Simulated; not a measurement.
# PbSe, revPBE: a self-consistent calculation at fixed positions

Program: an electronic-structure code (development build), plane waves with its own PAW datasets. The cell is a known structure type with other elements put in, at an estimated volume. It was generated, and needn't be a real material.

## Input

Lengths are in Å, energies in eV and positions fractional. Keys for the starting density, mixing and convergence are left out.

```yaml
crystal:
  lattice:
    - [0.0, 3.095211, 3.095211]
    - [3.095211, 0.0, 3.095211]
    - [3.095211, 3.095211, 0.0]
  atoms:
    - { symbol: Pb, position: [0.0, 0.0, 0.0] }
    - { symbol: Se, position: [0.5, 0.5, 0.5] }
kpoints:
  mp_grid: { grid: [5, 5, 5], shift: [0.0, 0.0, 0.0] }
magnetization:
  spin_polarized: false
scf:
  occupations: { method: fermi_dirac, width: 0.0253 }
  lower_state_search: "off"
hamiltonian:
  pseudopotentials: { kind: paw }
  xc: revpbe
basis:
  ecutwfc: 420
```

## Result

- Free energy: -17391.8024 eV per cell, -8695.9012 eV per atom (its zero depends on the PAW datasets)
- Energy extrapolated to zero smearing: -17391.8024 eV per cell
- Valence electrons: 30
- k-points at the start of the run: 10
- Spin: not polarised

Electrons near each atom are the smooth valence density's integral over a sphere (radii in Å: Pb 1.40, Se 1.40). The spheres may overlap, only waves up to 11 Å⁻¹ are summed, and the values aren't ionic charges.

| Atom | Electrons |
|---|---|
| Pb 1 | 11.86 |
| Se 2 | 14.98 |

Long-wave Fourier components of the smooth valence density, as its integral over the cell times exp(-iG·r), in electrons:

| h k l | d, Å | Re | Im |
|---|---|---|---|
| 0 0 1 | 3.574 | -3.38 | 0.00 |
| 0 1 0 | 3.574 | -3.38 | 0.00 |
| 1 0 0 | 3.574 | -3.38 | 0.00 |
| 1 1 1 | 3.574 | -3.38 | 0.00 |
| 0 1 1 | 3.095 | 18.8 | 0.00 |
| 1 0 1 | 3.095 | 18.8 | 0.00 |
| 1 1 0 | 3.095 | 18.8 | 0.00 |
| 0 1 -1 | 2.189 | 13.4 | 0.00 |
| 1 0 -1 | 2.189 | 13.4 | 0.00 |
| 1 1 2 | 2.189 | 13.4 | 0.00 |
| 1 2 1 | 2.189 | 13.4 | 0.00 |
| 1 -1 0 | 2.189 | 13.4 | 0.00 |
| 2 1 1 | 2.189 | 13.4 | 0.00 |
| 1 1 -1 | 1.867 | -3.41 | 0.00 |

This state isn't known to be the ground state.
